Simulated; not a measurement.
# Ce3Pd3Mg3, r2SCAN: a self-consistent calculation at fixed positions

Program: an electronic-structure code (development build), plane waves with its own PAW datasets. The cell is strained, with displaced atoms. It was generated, and needn't be a real material.

## Input

Lengths are in Å, energies in eV and positions fractional. Keys for the starting density, mixing and convergence are left out.

```yaml
crystal:
  lattice:
    - [3.817972, 6.616321, 0.141936]
    - [-3.970808, 6.70456, 0.072968]
    - [0.036885, 0.066358, 4.03293]
  atoms:
    - { symbol: Ce, position: [0.579406, 0.409759, 0.534996] }
    - { symbol: Ce, position: [0.432606, 0.008229, 0.482387] }
    - { symbol: Ce, position: [0.016131, 0.575356, 0.494678] }
    - { symbol: Pd, position: [0.005896, 0.98061, 0.576945] }
    - { symbol: Mg, position: [0.281313, 0.742277, 0.974873] }
    - { symbol: Mg, position: [0.782875, 0.949973, 0.979916] }
    - { symbol: Mg, position: [0.970944, 0.267466, 0.93322] }
    - { symbol: Pd, position: [0.335942, 0.350886, 0.006543] }
    - { symbol: Pd, position: [0.670442, 0.670537, 0.028916] }
kpoints:
  mp_grid: { grid: [3, 3, 5], shift: [0.0, 0.0, 0.5] }
magnetization:
  spin_polarized: false
scf:
  occupations: { method: fermi_dirac, width: 0.0146 }
  lower_state_search: standard
hamiltonian:
  pseudopotentials: { kind: paw }
  xc: r2scan
basis:
  ecutwfc: 500
```

## Result

- Free energy: -46508.9922 eV per cell, -5167.6658 eV per atom (its zero depends on the PAW datasets)
- Energy extrapolated to zero smearing: -46508.9859 eV per cell
- Valence electrons: 120
- k-points at the start of the run: 23
- Spin: not polarised

Electrons near each atom are the smooth valence density's integral over a sphere (radii in Å: Ce 1.40, Pd 1.40, Mg 1.40). The spheres may overlap, only waves up to 11 Å⁻¹ are summed, and the values aren't ionic charges.

| Atom | Electrons |
|---|---|
| Ce 1 | 9.31 |
| Ce 2 | 9.26 |
| Ce 3 | 9.31 |
| Pd 4 | 17.35 |
| Mg 5 | 9.06 |
| Mg 6 | 9.16 |
| Mg 7 | 9.01 |
| Pd 8 | 17.40 |
| Pd 9 | 17.37 |

Long-wave Fourier components of the smooth valence density, as its integral over the cell times exp(-iG·r), in electrons:

| h k l | d, Å | Re | Im |
|---|---|---|---|
| 0 1 0 | 6.790 | -1.15 | 4.81 |
| 1 1 0 | 6.656 | 2.44 | 3.76 |
| 1 0 0 | 6.654 | 1.54 | 1.05 |
| 0 0 1 | 4.031 | 18.6 | 9.55 |
| 1 2 0 | 3.895 | 22.3 | 2.51 |
| 1 -1 0 | 3.893 | 26.6 | 4.56 |
| 2 1 0 | 3.817 | 26.1 | -5.41 |
| 1 1 1 | 3.499 | -11.8 | 9.20 |
| 1 0 1 | 3.498 | -12.5 | 11.9 |
| 0 1 1 | 3.467 | -12.0 | 9.44 |
| 0 1 -1 | 3.465 | -18.3 | -3.55 |
| 1 0 -1 | 3.399 | -13.6 | -7.70 |
| 1 1 -1 | 3.399 | -11.9 | -12.3 |
| 0 2 0 | 3.395 | 3.95 | 9.81 |

This state isn't known to be the ground state.
